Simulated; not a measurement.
# Se8Mn8, PBE: a self-consistent calculation at fixed positions

Program: an electronic-structure code (development build), plane waves with its own PAW datasets. The cell is strained, with displaced atoms. It was generated, and needn't be a real material.

## Input

Lengths are in Å, energies in eV and positions fractional. Keys for the starting density, mixing and convergence are left out.

```yaml
crystal:
  lattice:
    - [0.003021, 5.48898, 5.553581]
    - [5.468877, -0.053882, 5.610484]
    - [5.403196, -0.005757, -5.544803]
  atoms:
    - { symbol: Se, position: [0.471181, 0.299325, 0.250249] }
    - { symbol: Se, position: [0.500263, 0.752618, 0.249313] }
    - { symbol: Se, position: [0.98187, 0.269291, 0.247004] }
    - { symbol: Se, position: [0.518282, 0.247451, 0.751676] }
    - { symbol: Se, position: [0.985954, 0.754512, 0.236787] }
    - { symbol: Se, position: [0.518805, 0.73591, 0.751421] }
    - { symbol: Se, position: [0.009381, 0.23881, 0.776134] }
    - { symbol: Se, position: [0.010147, 0.761456, 0.764671] }
    - { symbol: Mn, position: [0.014658, 0.971669, 0.006131] }
    - { symbol: Mn, position: [0.996035, 0.504445, 0.990409] }
    - { symbol: Mn, position: [0.497258, 0.013627, 0.980194] }
    - { symbol: Mn, position: [0.013459, 0.998355, 0.493987] }
    - { symbol: Mn, position: [0.507564, 0.486555, 0.996378] }
    - { symbol: Mn, position: [0.013244, 0.471462, 0.471252] }
    - { symbol: Mn, position: [0.528259, 0.985888, 0.533822] }
    - { symbol: Mn, position: [0.48769, 0.52979, 0.506888] }
kpoints:
  mp_grid: { grid: [3, 3, 3], shift: [0.5, 0.5, 0.5] }
magnetization:
  spin_polarized: false
scf:
  occupations: { method: fermi_dirac }
  lower_state_search: "off"
hamiltonian:
  pseudopotentials: { kind: paw }
  xc: pbe
basis:
  ecutwfc: 420
```

## Result

- Free energy: -74930.7909 eV per cell, -4683.1744 eV per atom (its zero depends on the PAW datasets)
- Energy extrapolated to zero smearing: -74929.7670 eV per cell
- Valence electrons: 248
- k-points at the start of the run: 14
- Spin: not polarised

Electrons near each atom are the smooth valence density's integral over a sphere (radii in Å: Se 1.40, Mn 1.40). The spheres may overlap, only waves up to 11 Å⁻¹ are summed, and the values aren't ionic charges.

| Atom | Electrons |
|---|---|
| Se 1 | 14.91 |
| Se 2 | 14.90 |
| Se 3 | 15.03 |
| Se 4 | 14.98 |
| Se 5 | 14.96 |
| Se 6 | 15.02 |
| Se 7 | 14.91 |
| Se 8 | 14.97 |
| Mn 9 | 14.13 |
| Mn 10 | 14.10 |
| Mn 11 | 13.95 |
| Mn 12 | 13.90 |
| Mn 13 | 14.05 |
| Mn 14 | 14.07 |
| Mn 15 | 13.99 |
| Mn 16 | 14.09 |

Long-wave Fourier components of the smooth valence density, as its integral over the cell times exp(-iG·r), in electrons:

| h k l | d, Å | Re | Im |
|---|---|---|---|
| 0 1 0 | 6.427 | -4.35 | 2.65 |
| 1 1 0 | 6.344 | 3.74 | -0.30 |
| 1 0 -1 | 6.340 | 6.71 | 8.55 |
| 0 0 1 | 6.329 | 5.93 | 2.56 |
| 1 1 -1 | 5.577 | 0.38 | 5.50 |
| 1 0 0 | 5.513 | 0.32 | 0.49 |
| 0 1 1 | 5.436 | -0.23 | 9.44 |
| 0 1 -1 | 3.938 | -0.40 | -10.3 |
| 1 2 0 | 3.916 | -0.99 | 5.81 |
| 2 1 -1 | 3.904 | 0.02 | -0.49 |
| 1 -1 -1 | 3.892 | -2.27 | -10.3 |
| 1 0 -2 | 3.870 | -0.19 | -14.5 |
| 1 1 1 | 3.850 | -0.82 | 3.89 |
| 1 2 -1 | 3.374 | 1.01 | 2.53 |

This state isn't known to be the ground state.
